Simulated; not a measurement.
# Pd2S2, PBE +U: a self-consistent calculation at fixed positions

Program: an electronic-structure code (development build), plane waves with its own PAW datasets. The cell is a known structure type with other elements put in, at an estimated volume. It was generated, and needn't be a real material.

## Input

Lengths are in Å, energies in eV and positions fractional. Keys for the starting density, mixing and convergence are left out.

```yaml
crystal:
  lattice:
    - [2.89348479, 2.89348479, 0.0]
    - [-2.89348479, 2.89348479, 0.0]
    - [0.0, 0.0, 5.78696959]
  atoms:
    - { symbol: Pd, position: [0.0, 0.0, 0.0], spin: 2.0 }
    - { symbol: Pd, position: [0.5, 0.5, 0.5], spin: 2.0 }
    - { symbol: S, position: [0.5, 0.0, 0.25] }
    - { symbol: S, position: [0.0, 0.5, 0.75] }
kpoints:
  mp_grid: { grid: [5, 5, 3], shift: [0.0, 0.0, 0.0] }
magnetization:
  spin_polarized: true
scf:
  occupations: { method: gaussian, width: 0.039 }
hamiltonian:
  pseudopotentials: { kind: paw }
  xc: pbe
  hubbard:
    projectors: all-electron-ortho-atomic
    sites: [{ species: Pd, l: d, u_eff: 2.74 }]
basis:
  ecutwfc: 420
```

## Result

- Free energy: -15747.3067 eV per cell, -3936.8267 eV per atom (its zero depends on the PAW datasets)
- Energy extrapolated to zero smearing: -15747.3051 eV per cell
- Valence electrons: 48
- k-points at the start of the run: 12
- Spin: collinear, with every site's spin moment under 0.01 μB

Electrons near each atom are the smooth valence density's integral over a sphere (radii in Å: Pd 1.40, S 1.32). The spheres may overlap, only waves up to 11 Å⁻¹ are summed, and the values aren't ionic charges.

| Atom | Electrons |
|---|---|
| Pd 1 | 17.13 |
| Pd 2 | 17.13 |
| S 3 | 5.14 |
| S 4 | 5.14 |

Long-wave Fourier components of the smooth valence density, as its integral over the cell times exp(-iG·r), in electrons:

| h k l | d, Å | Re | Im |
|---|---|---|---|
| 0 1 1 | 3.341 | 25.1 | -5.96 |
| 0 1 -1 | 3.341 | 25.1 | 5.96 |
| 1 0 1 | 3.341 | 25.1 | 5.96 |
| 1 0 -1 | 3.341 | 25.1 | -5.96 |
| 0 0 2 | 2.893 | 17.9 | 0.00 |
| 1 1 0 | 2.893 | 17.9 | 0.00 |
| 1 -1 0 | 2.893 | 17.9 | 0.00 |
| 1 1 2 | 2.046 | 17.1 | 0.00 |
| 1 1 -2 | 2.046 | 17.1 | 0.00 |
| 1 -1 2 | 2.046 | 17.1 | 0.00 |
| 1 -1 -2 | 2.046 | 17.1 | 0.00 |
| 0 2 0 | 2.046 | 17.1 | 0.00 |
| 2 0 0 | 2.046 | 17.1 | 0.00 |
| 0 1 3 | 1.745 | 11.8 | 0.61 |

This state isn't known to be the ground state.
